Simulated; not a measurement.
# Au6Pb4As2, PBE: a self-consistent calculation at fixed positions

Program: an electronic-structure code (development build), plane waves with its own PAW datasets. The cell is a known structure type with other elements put in, then strained and with its atoms displaced. It was generated, and needn't be a real material.

## Input

Lengths are in Å, energies in eV and positions fractional. Keys for the starting density, mixing and convergence are left out.

```yaml
crystal:
  lattice:
    - [6.146445, 3.625192, 0.09247]
    - [6.154371, -3.638889, -0.016195]
    - [-0.037363, -0.091988, -6.276305]
  atoms:
    - { symbol: Au, position: [0.946589, 0.073517, 0.045131] }
    - { symbol: Au, position: [0.07693, 0.952626, 0.487872] }
    - { symbol: Pb, position: [0.613345, 0.032671, 0.649146] }
    - { symbol: Pb, position: [0.34614, 0.0056, 0.18238] }
    - { symbol: Pb, position: [0.987793, 0.344552, 0.721871] }
    - { symbol: Pb, position: [0.999852, 0.629768, 0.20056] }
    - { symbol: As, position: [0.202214, 0.786121, 0.789989] }
    - { symbol: As, position: [0.636705, 0.305959, 0.324446] }
    - { symbol: Au, position: [0.455369, 0.302738, 0.964983] }
    - { symbol: Au, position: [0.591445, 0.631726, 0.497545] }
    - { symbol: Au, position: [0.696999, 0.538603, 0.938925] }
    - { symbol: Au, position: [0.361818, 0.398433, 0.509454] }
kpoints:
  mp_grid: { grid: [3, 3, 3], shift: [0.0, 0.0, 0.5] }
magnetization:
  spin_polarized: false
scf:
  occupations: { method: fermi_dirac }
  lower_state_search: "off"
hamiltonian:
  pseudopotentials: { kind: paw }
  xc: pbe
basis:
  ecutwfc: 420
```

## Result

- Free energy: -136228.9374 eV per cell, -11352.4114 eV per atom (its zero depends on the PAW datasets)
- Energy extrapolated to zero smearing: -136228.8664 eV per cell
- Valence electrons: 200
- k-points at the start of the run: 14
- Spin: not polarised

Electrons near each atom are the smooth valence density's integral over a sphere (radii in Å: Au 1.40, Pb 1.40, As 1.40). The spheres may overlap, only waves up to 11 Å⁻¹ are summed, and the values aren't ionic charges.

| Atom | Electrons |
|---|---|
| Au 1 | 17.91 |
| Au 2 | 18.08 |
| Pb 3 | 12.17 |
| Pb 4 | 12.00 |
| Pb 5 | 12.23 |
| Pb 6 | 11.91 |
| As 7 | 14.29 |
| As 8 | 14.65 |
| Au 9 | 17.89 |
| Au 10 | 17.88 |
| Au 11 | 18.00 |
| Au 12 | 18.27 |

Long-wave Fourier components of the smooth valence density, as its integral over the cell times exp(-iG·r), in electrons:

| h k l | d, Å | Re | Im |
|---|---|---|---|
| 0 0 1 | 6.274 | -5.48 | 4.94 |
| 0 1 0 | 6.260 | -8.52 | -15.6 |
| 1 0 0 | 6.247 | -12.8 | 1.57 |
| 1 1 0 | 6.150 | 37.2 | -1.07 |
| 1 0 -1 | 4.498 | 9.01 | 9.97 |
| 0 1 1 | 4.475 | -1.94 | -16.4 |
| 1 1 -1 | 4.419 | -9.31 | -3.63 |
| 0 1 -1 | 4.389 | 6.47 | -4.82 |
| 1 1 1 | 4.365 | 1.11 | -5.19 |
| 1 0 1 | 4.358 | 15.0 | 9.11 |
| 1 -1 0 | 3.631 | 21.2 | -33.9 |
| 1 2 0 | 3.574 | 42.5 | 1.79 |
| 2 1 0 | 3.567 | 35.0 | -17.2 |
| 1 -1 -1 | 3.184 | 6.32 | -9.24 |

This state isn't known to be the ground state.
